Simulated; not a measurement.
# HgCl2, a composed functional: a self-consistent calculation at fixed positions

Program: an electronic-structure code (development build), plane waves with its own PAW datasets. The cell is a known structure type with other elements put in, then strained and with its atoms displaced. It was generated, and needn't be a real material.

## Input

Lengths are in Å, energies in eV and positions fractional. Keys for the starting density, mixing and convergence are left out.

```yaml
crystal:
  lattice:
    - [1.190474, -3.713546, -0.01993]
    - [-0.022353, 2.028048, -3.32569]
    - [6.465599, 0.078771, 0.091174]
  atoms:
    - { symbol: Hg, position: [0.080944, 0.068311, 0.025653] }
    - { symbol: Cl, position: [0.594695, 0.811356, 0.701917] }
    - { symbol: Cl, position: [0.470687, 0.224074, 0.257739] }
kpoints:
  mp_grid: { grid: [6, 5, 3], shift: [0.0, 0.0, 0.0] }
magnetization:
  spin_polarized: false
scf:
  occupations: { method: fermi_dirac }
  lower_state_search: "off"
hamiltonian:
  pseudopotentials: { kind: paw }
  xc: { exchange: r2scan, correlation: pbe }
basis:
  ecutwfc: 500
```

## Result

- Free energy: -15994.9630 eV per cell, -5331.6543 eV per atom (its zero depends on the PAW datasets)
- Energy extrapolated to zero smearing: -15994.9630 eV per cell
- Valence electrons: 34
- k-points at the start of the run: 46
- Spin: not polarised

Electrons near each atom are the smooth valence density's integral over a sphere (radii in Å: Hg 1.40, Cl 1.28). The spheres may overlap, only waves up to 11 Å⁻¹ are summed, and the values aren't ionic charges.

| Atom | Electrons |
|---|---|
| Hg 1 | 18.38 |
| Cl 2 | 6.12 |
| Cl 3 | 6.25 |

Long-wave Fourier components of the smooth valence density, as the integral over the cell of the density times exp(-iG·r), in electrons:

| h k l | d, Å | Re | Im |
|---|---|---|---|
| 0 0 1 | 6.102 | 15.1 | -2.94 |
| 0 1 0 | 3.345 | 14.4 | -5.82 |
| 1 0 1 | 3.323 | 8.79 | -8.23 |
| 1 -1 0 | 3.310 | 14.2 | -1.13 |
| 1 0 0 | 3.201 | 4.51 | -4.95 |
| 1 -1 1 | 3.163 | 5.12 | -3.38 |
| 0 1 1 | 3.154 | 3.35 | -7.37 |
| 0 0 2 | 3.051 | 5.44 | -5.77 |
| 0 1 -1 | 2.753 | 16.5 | -4.36 |
| 1 -1 -1 | 2.709 | 16.9 | -0.29 |
| 1 0 2 | 2.699 | 13.6 | -8.18 |
| 1 0 -1 | 2.513 | 12.5 | -4.47 |
| 1 -1 2 | 2.482 | 10.7 | -3.93 |
| 0 1 2 | 2.459 | 7.79 | -7.04 |

This state isn't known to be the ground state.
